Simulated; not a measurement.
# Te4Au2Cl2, BLYP: a self-consistent calculation at fixed positions

Program: an electronic-structure code (development build), plane waves with its own PAW datasets. The cell matches entry 1510090 of the Crystallography Open Database, at 1.022 times its volume per atom.

## Input

Lengths are in Å, energies in eV and positions fractional. Keys for the starting density, mixing and convergence are left out.

```yaml
crystal:
  lattice:
    - [4.049387, 0.0, 0.0]
    - [2.024693, -5.976875, 0.0]
    - [0.0, 0.0, -8.837132]
  atoms:
    - { symbol: Te, position: [0.61077, 0.77846, 0.94839] }
    - { symbol: Te, position: [0.38923, 0.22154, 0.44839] }
    - { symbol: Te, position: [0.38923, 0.22154, 0.05161] }
    - { symbol: Te, position: [0.61077, 0.77846, 0.55161] }
    - { symbol: Au, position: [0.08659, 0.82682, 0.75] }
    - { symbol: Au, position: [0.91341, 0.17318, 0.25] }
    - { symbol: Cl, position: [0.8391, 0.3218, 0.75] }
    - { symbol: Cl, position: [0.1609, 0.6782, 0.25] }
kpoints:
  mp_grid: { grid: [5, 3, 2], shift: [0.0, 0.0, 0.5] }
magnetization:
  spin_polarized: false
scf:
  occupations: { method: fermi_dirac, width: 0.0315 }
  lower_state_search: "off"
hamiltonian:
  pseudopotentials: { kind: paw }
  xc: blyp
basis:
  ecutwfc: 420
```

## Result

- Free energy: -56511.6727 eV per cell, -7063.9591 eV per atom (its zero depends on the PAW datasets)
- Energy extrapolated to zero smearing: -56511.6727 eV per cell
- Valence electrons: 116
- k-points at the start of the run: 8
- Spin: not polarised

Electrons near each atom are the smooth valence density's integral over a sphere (radii in Å: Te 1.40, Au 1.40, Cl 1.28). The spheres may overlap, only waves up to 11 Å⁻¹ are summed, and the values aren't ionic charges.

| Atom | Electrons |
|---|---|
| Te 1 | 14.06 |
| Te 2 | 14.06 |
| Te 3 | 14.06 |
| Te 4 | 14.06 |
| Au 5 | 17.92 |
| Au 6 | 17.92 |
| Cl 7 | 6.17 |
| Cl 8 | 6.17 |

Long-wave Fourier components of the smooth valence density, as its integral over the cell times exp(-iG·r), in electrons:

| h k l | d, Å | Re | Im |
|---|---|---|---|
| 0 1 0 | 5.977 | 19.8 | 0.00 |
| 0 1 1 | 4.951 | -33.7 | 0.00 |
| 0 1 -1 | 4.951 | 33.7 | 0.00 |
| 0 0 2 | 4.419 | -1.95 | 0.00 |
| 1 0 0 | 3.835 | -5.50 | 0.00 |
| 1 1 0 | 3.835 | -5.50 | 0.00 |
| 0 1 2 | 3.553 | -2.48 | 0.00 |
| 0 1 -2 | 3.553 | -2.48 | 0.00 |
| 1 1 1 | 3.518 | 2.11 | 0.00 |
| 1 1 -1 | 3.518 | -2.11 | 0.00 |
| 1 0 1 | 3.518 | -2.11 | 0.00 |
| 1 0 -1 | 3.518 | 2.11 | 0.00 |
| 0 2 0 | 2.988 | -52.7 | 0.00 |
| 1 0 2 | 2.896 | -45.1 | 0.00 |

This state isn't known to be the ground state.
